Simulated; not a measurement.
# Na2O6Fe4, r2SCAN +U: a self-consistent calculation at fixed positions

Program: an electronic-structure code (development build), plane waves with its own PAW datasets. The cell matches entry 1529899 of the Crystallography Open Database, at 1.047 times its volume per atom.

## Input

Lengths are in Å, energies in eV and positions fractional. Keys for the starting density, mixing and convergence are left out.

```yaml
crystal:
  lattice:
    - [1.54722515, 2.67987317, 0.0]
    - [4.64167544, -2.67987317, 0.0]
    - [0.0, 0.0, 7.89912516]
  atoms:
    - { symbol: Na, position: [0.0, 0.0, 0.5], spin: 0.0 }
    - { symbol: Na, position: [0.5, 0.5, 0.5], spin: 0.0 }
    - { symbol: O, position: [0.0, 0.33333, 0.665], spin: 0.0 }
    - { symbol: O, position: [0.5, 0.83333, 0.665], spin: 0.0 }
    - { symbol: O, position: [0.0, 0.66667, 0.335], spin: 0.0 }
    - { symbol: O, position: [0.5, 0.16667, 0.335], spin: 0.0 }
    - { symbol: O, position: [0.0, 0.0, 0.0], spin: 0.0 }
    - { symbol: O, position: [0.5, 0.5, 0.0], spin: 0.0 }
    - { symbol: Fe, position: [0.0, 0.33333, 0.1647], spin: 4.0 }
    - { symbol: Fe, position: [0.5, 0.83333, 0.1647], spin: 4.0 }
    - { symbol: Fe, position: [0.0, 0.66667, 0.8353], spin: 4.0 }
    - { symbol: Fe, position: [0.5, 0.16667, 0.8353], spin: 4.0 }
kpoints:
  mp_grid: { grid: [6, 4, 3], shift: [0.0, 0.5, 0.5] }
magnetization:
  spin_polarized: true
scf:
  occupations: { method: fermi_dirac, width: 0.0199 }
hamiltonian:
  pseudopotentials: { kind: paw }
  xc: r2scan
  hubbard:
    projectors: all-electron-ortho-atomic
    sites: [{ species: Fe, l: d, u: 2.39, j: 0.51 }]
basis:
  ecutwfc: 500
```

## Result

- Free energy: -24329.9280 eV per cell, -2027.4940 eV per atom (its zero depends on the PAW datasets)
- Energy extrapolated to zero smearing: -24329.9259 eV per cell
- Valence electrons: 118
- k-points at the start of the run: 36 (the crystal's symmetry wasn't imposed)
- Spin: collinear
- Total spin moment of the cell: about 18.0 μB

Electrons near each atom are the smooth valence density's integral over a sphere (radii in Å: Na 1.40, O 0.95, Fe 1.40). The spheres may overlap, only waves up to 11 Å⁻¹ are summed, and the values aren't ionic charges. The spin moments are the program's own, from other spheres that don't overlap.

| Atom | Electrons | Spin moment, μB |
|---|---|---|
| Na 1 | 8.84 | 0.00 |
| Na 2 | 8.82 | 0.01 |
| O 3 | 5.61 | 0.39 |
| O 4 | 5.62 | 0.36 |
| O 5 | 5.61 | 0.39 |
| O 6 | 5.62 | 0.36 |
| O 7 | 5.70 | 0.28 |
| O 8 | 5.71 | 0.26 |
| Fe 9 | 15.14 | 3.66 |
| Fe 10 | 15.02 | 3.91 |
| Fe 11 | 15.14 | 3.66 |
| Fe 12 | 15.02 | 3.91 |

Long-wave Fourier components of the smooth valence density, as its integral over the cell times exp(-iG·r), in electrons:

| h k l | d, Å | Re | Im |
|---|---|---|---|
| 0 0 1 | 7.899 | 13.1 | 0.00 |
| 0 1 0 | 5.360 | -0.05 | 0.00 |
| 0 1 1 | 4.435 | -0.22 | 0.00 |
| 0 1 -1 | 4.435 | 0.08 | 0.00 |
| 0 0 2 | 3.950 | -9.35 | 0.00 |
| 0 1 2 | 3.179 | -0.09 | 0.00 |
| 0 1 -2 | 3.179 | 0.22 | 0.00 |
| 1 0 0 | 3.095 | 0.19 | 0.01 |
| 1 0 1 | 2.881 | 0.10 | 0.04 |
| 1 0 -1 | 2.881 | 0.10 | 0.05 |
| 1 -1 0 | 2.680 | -8.30 | -0.03 |
| 1 1 0 | 2.680 | -8.30 | -0.03 |
| 0 2 0 | 2.680 | -8.29 | 0.00 |
| 0 0 3 | 2.633 | -29.6 | 0.00 |

A later search on this cell and these settings reached a state 1.2 meV per atom lower, so the state above isn't the ground state.
